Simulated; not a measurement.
# Cu2Cr4O8, PBE +U: a self-consistent calculation at fixed positions

Program: an electronic-structure code (development build), plane waves with its own PAW datasets. The cell matches entry 1543899 of the Crystallography Open Database, at 1.034 times its volume per atom.

## Input

Lengths are in Å, energies in eV and positions fractional. Keys for the starting density, mixing and convergence are left out.

```yaml
crystal:
  lattice:
    - [-3.04858776, 3.04858776, 3.93433531]
    - [3.04858776, -3.04858776, 3.93433531]
    - [3.04858776, 3.04858776, -3.93433531]
  atoms:
    - { symbol: Cu, position: [0.625, 0.375, 0.25] }
    - { symbol: Cu, position: [0.375, 0.625, 0.75] }
    - { symbol: Cr, position: [0.0, 0.0, 0.0] }
    - { symbol: Cr, position: [0.0, 0.5, 0.0] }
    - { symbol: Cr, position: [0.5, 0.0, 0.5] }
    - { symbol: Cr, position: [0.0, 0.0, 0.5] }
    - { symbol: O, position: [0.78867, 0.25374, 0.53493] }
    - { symbol: O, position: [0.25374, 0.21881, 0.46507] }
    - { symbol: O, position: [0.21881, 0.25374, 0.96507] }
    - { symbol: O, position: [0.25374, 0.78867, 0.03493] }
    - { symbol: O, position: [0.21133, 0.74626, 0.46507] }
    - { symbol: O, position: [0.74626, 0.21133, 0.96507] }
    - { symbol: O, position: [0.78119, 0.74626, 0.03493] }
    - { symbol: O, position: [0.74626, 0.78119, 0.53493] }
kpoints:
  mp_grid: { grid: [4, 4, 4], shift: [0.0, 0.0, 0.0] }
magnetization:
  spin_polarized: true
scf:
  occupations: { method: fermi_dirac, width: 0.0771 }
hamiltonian:
  pseudopotentials: { kind: paw }
  xc: pbe
  hubbard:
    projectors: all-electron-ortho-atomic
    sites:
      - { species: Cr, l: d, u_eff: 5.28 }
      - { species: Cu, l: d, u_eff: 2.41 }
basis:
  ecutwfc: 420
```

## Result

- Free energy: -31290.0364 eV per cell, -2235.0026 eV per atom (its zero depends on the PAW datasets)
- Energy extrapolated to zero smearing: -31290.0296 eV per cell
- Valence electrons: 142
- k-points at the start of the run: 36 (the crystal's symmetry wasn't imposed)
- Spin: collinear
- Total spin moment of the cell: about 10.0 μB

Electrons near each atom are the smooth valence density's integral over a sphere (radii in Å: Cu 1.40, Cr 1.40, O 0.95). The spheres may overlap, only waves up to 11 Å⁻¹ are summed, and the values aren't ionic charges. The spin moments are the program's own, from other spheres that don't overlap.

| Atom | Electrons | Spin moment, μB |
|---|---|---|
| Cu 1 | 18.80 | -0.60 |
| Cu 2 | 18.80 | -0.60 |
| Cr 3 | 13.94 | 2.52 |
| Cr 4 | 13.94 | 2.52 |
| Cr 5 | 13.94 | 2.52 |
| Cr 6 | 13.94 | 2.52 |
| O 7 | 5.76 | -0.13 |
| O 8 | 5.76 | -0.13 |
| O 9 | 5.76 | -0.13 |
| O 10 | 5.76 | -0.13 |
| O 11 | 5.76 | -0.13 |
| O 12 | 5.76 | -0.13 |
| O 13 | 5.76 | -0.13 |
| O 14 | 5.76 | -0.13 |

Long-wave Fourier components of the smooth valence density, as its integral over the cell times exp(-iG·r), in electrons:

| h k l | d, Å | Re | Im |
|---|---|---|---|
| 0 1 0 | 4.820 | 3.56 | 0.00 |
| 0 1 -1 | 4.820 | -3.56 | 0.00 |
| 1 0 0 | 4.820 | 3.56 | 0.00 |
| 1 0 -1 | 4.820 | 3.56 | 0.00 |
| 1 -1 1 | 3.049 | -30.8 | 0.00 |
| 1 -1 -1 | 3.049 | 30.8 | 0.00 |
| 0 2 -1 | 2.906 | -28.1 | 0.00 |
| 1 1 0 | 2.906 | 28.1 | 0.00 |
| 1 1 -2 | 2.906 | -28.1 | 0.00 |
| 2 0 -1 | 2.906 | 28.1 | 0.00 |
| 0 1 1 | 2.576 | -31.8 | 0.00 |
| 0 1 -2 | 2.576 | 31.8 | 0.00 |
| 1 0 1 | 2.576 | 31.8 | 0.00 |
| 1 0 -2 | 2.576 | 31.8 | 0.00 |

This state isn't known to be the ground state.
